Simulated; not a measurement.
# Lu2Br2O2, a composed functional: a self-consistent calculation at fixed positions

Program: an electronic-structure code (development build), plane waves with its own PAW datasets. The cell is a crystal's, with a point defect. It was generated, and needn't be a real material.

## Input

Lengths are in Å, energies in eV and positions fractional. Keys for the starting density, mixing and convergence are left out.

```yaml
crystal:
  lattice:
    - [3.696462, 0.092278, 0.006284]
    - [0.092278, 3.730647, 0.01788]
    - [0.013944, 0.039678, 8.387359]
  atoms:
    - { symbol: Lu, position: [0.739862, 0.792802, 0.380888] }
    - { symbol: Br, position: [0.22502, 0.227472, 0.623] }
    - { symbol: Br, position: [0.248654, 0.269509, 0.159836] }
    - { symbol: Lu, position: [0.718134, 0.777915, 0.835006] }
    - { symbol: O, position: [0.696413, 0.252584, 0.490772] }
    - { symbol: O, position: [0.272453, 0.717052, 0.507918] }
kpoints:
  mp_grid: { grid: [5, 5, 2], shift: [0.5, 0.0, 0.5] }
magnetization:
  spin_polarized: false
scf:
  occupations: { method: fermi_dirac }
  lower_state_search: "off"
hamiltonian:
  pseudopotentials: { kind: paw }
  xc: { exchange: r2scan, correlation: pbe }
basis:
  ecutwfc: 500
```

## Result

- Free energy: -36205.0230 eV per cell, -6034.1705 eV per atom (its zero depends on the PAW datasets)
- Energy extrapolated to zero smearing: -36205.0033 eV per cell
- Valence electrons: 76
- k-points at the start of the run: 25
- Spin: not polarised

Electrons near each atom are the smooth valence density's integral over a sphere (radii in Å: Lu 1.40, Br 1.40, O 0.95). The spheres may overlap, only waves up to 11 Å⁻¹ are summed, and the values aren't ionic charges.

| Atom | Electrons |
|---|---|
| Lu 1 | 23.38 |
| Br 2 | 6.39 |
| Br 3 | 6.14 |
| Lu 4 | 22.62 |
| O 5 | 5.86 |
| O 6 | 5.81 |

Long-wave Fourier components of the smooth valence density, as the integral over the cell of the density times exp(-iG·r), in electrons:

| h k l | d, Å | Re | Im |
|---|---|---|---|
| 0 0 1 | 8.387 | -18.1 | 3.28 |
| 0 0 2 | 4.194 | 0.27 | 29.4 |
| 0 1 0 | 3.727 | 7.37 | 29.2 |
| 1 0 0 | 3.693 | -6.66 | 29.5 |
| 0 1 1 | 3.418 | -5.98 | -3.17 |
| 0 1 -1 | 3.394 | 2.98 | -3.42 |
| 1 0 1 | 3.384 | -1.98 | -5.66 |
| 1 0 -1 | 3.376 | 3.84 | -1.94 |
| 0 1 2 | 2.799 | -35.8 | 1.26 |
| 0 0 3 | 2.796 | -15.6 | -11.6 |
| 1 0 2 | 2.776 | -36.4 | -10.0 |
| 0 1 -2 | 2.773 | 31.8 | -12.4 |
| 1 0 -2 | 2.767 | 35.3 | -1.21 |
| 1 1 0 | 2.691 | -27.8 | 4.05 |

This state isn't known to be the ground state.
